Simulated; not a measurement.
# Fe2B2O6, BLYP: a self-consistent calculation at fixed positions

Program: an electronic-structure code (development build), plane waves with its own PAW datasets. The cell is strained, with displaced atoms. It was generated, and needn't be a real material.

## Input

Lengths are in Å, energies in eV and positions fractional. Keys for the starting density, mixing and convergence are left out.

```yaml
crystal:
  lattice:
    - [4.591394, 0.031879, -0.037024]
    - [-2.268089, 3.955016, 0.071155]
    - [-0.057057, -2.583842, 4.910137]
  atoms:
    - { symbol: Fe, position: [0.996026, 0.99812, 0.004895] }
    - { symbol: Fe, position: [0.492958, 0.013756, 0.505816] }
    - { symbol: B, position: [0.255196, 0.495849, 0.734109] }
    - { symbol: B, position: [0.737482, 0.492868, 0.238936] }
    - { symbol: O, position: [0.56524, 0.52072, 0.750384] }
    - { symbol: O, position: [0.266219, 0.830656, 0.755124] }
    - { symbol: O, position: [0.977654, 0.220238, 0.755728] }
    - { symbol: O, position: [0.457926, 0.506043, 0.257696] }
    - { symbol: O, position: [0.750462, 0.210344, 0.240503] }
    - { symbol: O, position: [0.051495, 0.789865, 0.238281] }
kpoints:
  mp_grid: { grid: [5, 5, 4], shift: [0.0, 0.0, 0.0] }
magnetization:
  spin_polarized: false
scf:
  occupations: { method: tetrahedron }
  lower_state_search: "off"
hamiltonian:
  pseudopotentials: { kind: paw }
  xc: blyp
basis:
  ecutwfc: 420
```

## Result

- Free energy: -12707.2304 eV per cell, -1270.7230 eV per atom (its zero depends on the PAW datasets)
- Valence electrons: 74
- k-points at the start of the run: 51
- Spin: not polarised

Electrons near each atom are the smooth valence density's integral over a sphere (radii in Å: Fe 1.40, B 1.15, O 0.95). The spheres may overlap, only waves up to 11 Å⁻¹ are summed, and the values aren't ionic charges.

| Atom | Electrons |
|---|---|
| Fe 1 | 15.96 |
| Fe 2 | 15.81 |
| B 3 | 5.22 |
| B 4 | 5.66 |
| O 5 | 5.87 |
| O 6 | 5.79 |
| O 7 | 5.89 |
| O 8 | 5.89 |
| O 9 | 5.90 |
| O 10 | 5.83 |

Long-wave Fourier components of the smooth valence density, as its integral over the cell times exp(-iG·r), in electrons:

| h k l | d, Å | Re | Im |
|---|---|---|---|
| 0 0 1 | 4.944 | 0.79 | 0.08 |
| 1 0 0 | 3.860 | -0.41 | -0.41 |
| 1 -1 0 | 3.843 | 0.27 | -2.09 |
| 0 1 -1 | 3.810 | 0.50 | 0.23 |
| 0 1 0 | 3.539 | 17.4 | -0.74 |
| 1 0 -1 | 3.521 | 17.9 | 1.96 |
| 1 -1 1 | 3.448 | 16.9 | 1.35 |
| 1 -1 -1 | 2.740 | 26.0 | 1.15 |
| 1 0 1 | 2.718 | 27.6 | 0.28 |
| 0 1 -2 | 2.675 | 26.3 | 0.74 |
| 0 0 2 | 2.472 | -4.81 | -1.76 |
| 0 1 1 | 2.407 | 0.49 | 1.75 |
| 1 0 -2 | 2.383 | -0.20 | 0.42 |
| 1 -1 2 | 2.342 | -0.79 | -0.01 |

This state isn't known to be the ground state.
